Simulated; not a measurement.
# Se6B2Tl2, PBE: a self-consistent calculation at fixed positions

Program: an electronic-structure code (development build), plane waves with its own PAW datasets. The cell is strained, with displaced atoms. It was generated, and needn't be a real material.

## Input

Lengths are in Å, energies in eV and positions fractional. Keys for the starting density, mixing and convergence are left out.

```yaml
crystal:
  lattice:
    - [-2.858781, 0.003945, 6.459753]
    - [6.199672, 0.003928, 0.002887]
    - [1.674302, 6.088436, 3.236742]
  atoms:
    - { symbol: Se, position: [0.090871, 0.08644, 0.87174] }
    - { symbol: Se, position: [0.9364, 0.472351, 0.149938] }
    - { symbol: B, position: [0.752622, 0.809195, 0.012552] }
    - { symbol: B, position: [0.781068, 0.323401, 0.972315] }
    - { symbol: Se, position: [0.526747, 0.992951, 0.084686] }
    - { symbol: Se, position: [0.644166, 0.574517, 0.88908] }
    - { symbol: Se, position: [0.730454, 0.636472, 0.317425] }
    - { symbol: Se, position: [0.033928, 0.418275, 0.666915] }
    - { symbol: Tl, position: [0.106065, 0.052474, 0.380897] }
    - { symbol: Tl, position: [0.494245, 0.981794, 0.640314] }
kpoints:
  mp_grid: { grid: [3, 4, 3], shift: [0.5, 0.0, 0.0] }
magnetization:
  spin_polarized: false
scf:
  occupations: { method: gaussian, width: 0.0319 }
  lower_state_search: "off"
hamiltonian:
  pseudopotentials: { kind: paw }
  xc: pbe
basis:
  ecutwfc: 420
```

## Result

- Free energy: -56015.6943 eV per cell, -5601.5694 eV per atom (its zero depends on the PAW datasets)
- Energy extrapolated to zero smearing: -56015.6943 eV per cell
- Valence electrons: 128
- k-points at the start of the run: 19
- Spin: not polarised

Electrons near each atom are the smooth valence density's integral over a sphere (radii in Å: Se 1.40, B 1.15, Tl 1.40). The spheres may overlap, only waves up to 11 Å⁻¹ are summed, and the values aren't ionic charges.

| Atom | Electrons |
|---|---|
| Se 1 | 15.08 |
| Se 2 | 15.15 |
| B 3 | 3.04 |
| B 4 | 3.14 |
| Se 5 | 15.26 |
| Se 6 | 15.25 |
| Se 7 | 15.13 |
| Se 8 | 15.02 |
| Tl 9 | 11.16 |
| Tl 10 | 11.15 |

Long-wave Fourier components of the smooth valence density, as its integral over the cell times exp(-iG·r), in electrons:

| h k l | d, Å | Re | Im |
|---|---|---|---|
| 0 0 1 | 6.085 | 18.7 | 1.28 |
| 1 0 1 | 5.711 | 7.10 | 13.3 |
| 1 0 0 | 5.702 | 12.5 | 20.1 |
| 1 -1 0 | 5.506 | -0.11 | -7.41 |
| 0 1 1 | 5.144 | 10.9 | 3.25 |
| 0 1 0 | 5.136 | -1.81 | -1.08 |
| 1 -1 -1 | 4.083 | 12.9 | -5.20 |
| 1 -1 1 | 4.082 | -13.9 | -1.16 |
| 1 1 1 | 3.601 | 2.15 | -0.12 |
| 1 0 2 | 3.438 | -16.6 | 3.16 |
| 1 0 -1 | 3.433 | -19.6 | 9.64 |
| 2 -1 1 | 3.343 | -11.3 | -7.84 |
| 2 -1 0 | 3.341 | 18.1 | 6.55 |
| 0 1 2 | 3.302 | 7.78 | 1.63 |

This state isn't known to be the ground state.
